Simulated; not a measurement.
# Ge4Mn4Yb2, PBE: a self-consistent calculation at fixed positions

Program: an electronic-structure code (development build), plane waves with its own PAW datasets. The cell is a slab in vacuum. It was generated, and needn't be a real material.

## Input

Lengths are in Å, energies in eV and positions fractional. Keys for the starting density, mixing and convergence are left out.

```yaml
crystal:
  lattice:
    - [4.106657, 0.0, 0.0]
    - [-0.04859, -3.973597, 0.0]
    - [0.0, 0.0, 18.750602]
  atoms:
    - { symbol: Ge, position: [0.425508, 0.397572, 0.033869] }
    - { symbol: Ge, position: [0.987176, 0.89218, 0.323191] }
    - { symbol: Ge, position: [0.901254, 0.856524, 0.190301] }
    - { symbol: Ge, position: [0.491178, 0.290158, 0.469378] }
    - { symbol: Mn, position: [0.433987, 0.878195, 0.115481] }
    - { symbol: Mn, position: [0.011118, 0.363139, 0.395147] }
    - { symbol: Mn, position: [0.947285, 0.42985, 0.107901] }
    - { symbol: Mn, position: [0.405526, 0.85697, 0.39744] }
    - { symbol: Yb, position: [0.475967, 0.409824, 0.251585] }
    - { symbol: Yb, position: [0.008273, 0.853251, 0.534732] }
kpoints:
  mp_grid: { grid: [5, 5, 1], shift: [0.5, 0.0, 0.0] }
magnetization:
  spin_polarized: false
scf:
  occupations: { method: fermi_dirac }
  lower_state_search: "off"
hamiltonian:
  pseudopotentials: { kind: paw }
  xc: pbe
basis:
  ecutwfc: 420
```

## Result

- Free energy: -60363.4827 eV per cell, -6036.3483 eV per atom (its zero depends on the PAW datasets)
- Energy extrapolated to zero smearing: -60363.1472 eV per cell
- Valence electrons: 164
- k-points at the start of the run: 13
- Spin: not polarised

Electrons near each atom are the smooth valence density's integral over a sphere (radii in Å: Ge 1.40, Mn 1.40, Yb 1.40). The spheres may overlap, only waves up to 11 Å⁻¹ are summed, and the values aren't ionic charges.

| Atom | Electrons |
|---|---|
| Ge 1 | 12.90 |
| Ge 2 | 13.41 |
| Ge 3 | 13.34 |
| Ge 4 | 13.29 |
| Mn 5 | 14.52 |
| Mn 6 | 14.71 |
| Mn 7 | 14.49 |
| Mn 8 | 14.85 |
| Yb 9 | 22.06 |
| Yb 10 | 21.98 |

Long-wave Fourier components of the smooth valence density, as its integral over the cell times exp(-iG·r), in electrons:

| h k l | d, Å | Re | Im |
|---|---|---|---|
| 0 0 1 | 18.751 | -25.4 | -86.6 |
| 0 0 2 | 9.375 | 17.0 | -8.61 |
| 0 0 3 | 6.250 | -19.7 | -20.8 |
| 0 0 4 | 4.688 | 1.04 | -11.6 |
| 1 0 0 | 4.106 | 1.60 | -10.7 |
| 1 0 1 | 4.011 | -21.7 | 11.6 |
| 1 0 -1 | 4.011 | -17.0 | -3.15 |
| 0 1 0 | 3.974 | -3.19 | 6.58 |
| 0 1 1 | 3.887 | -19.8 | -0.33 |
| 0 1 -1 | 3.887 | -19.7 | -16.1 |
| 1 0 2 | 3.761 | 12.1 | -13.7 |
| 1 0 -2 | 3.761 | -3.26 | -6.42 |
| 0 0 5 | 3.750 | -6.68 | 1.32 |
| 0 1 2 | 3.659 | 14.9 | -1.19 |

This state isn't known to be the ground state.
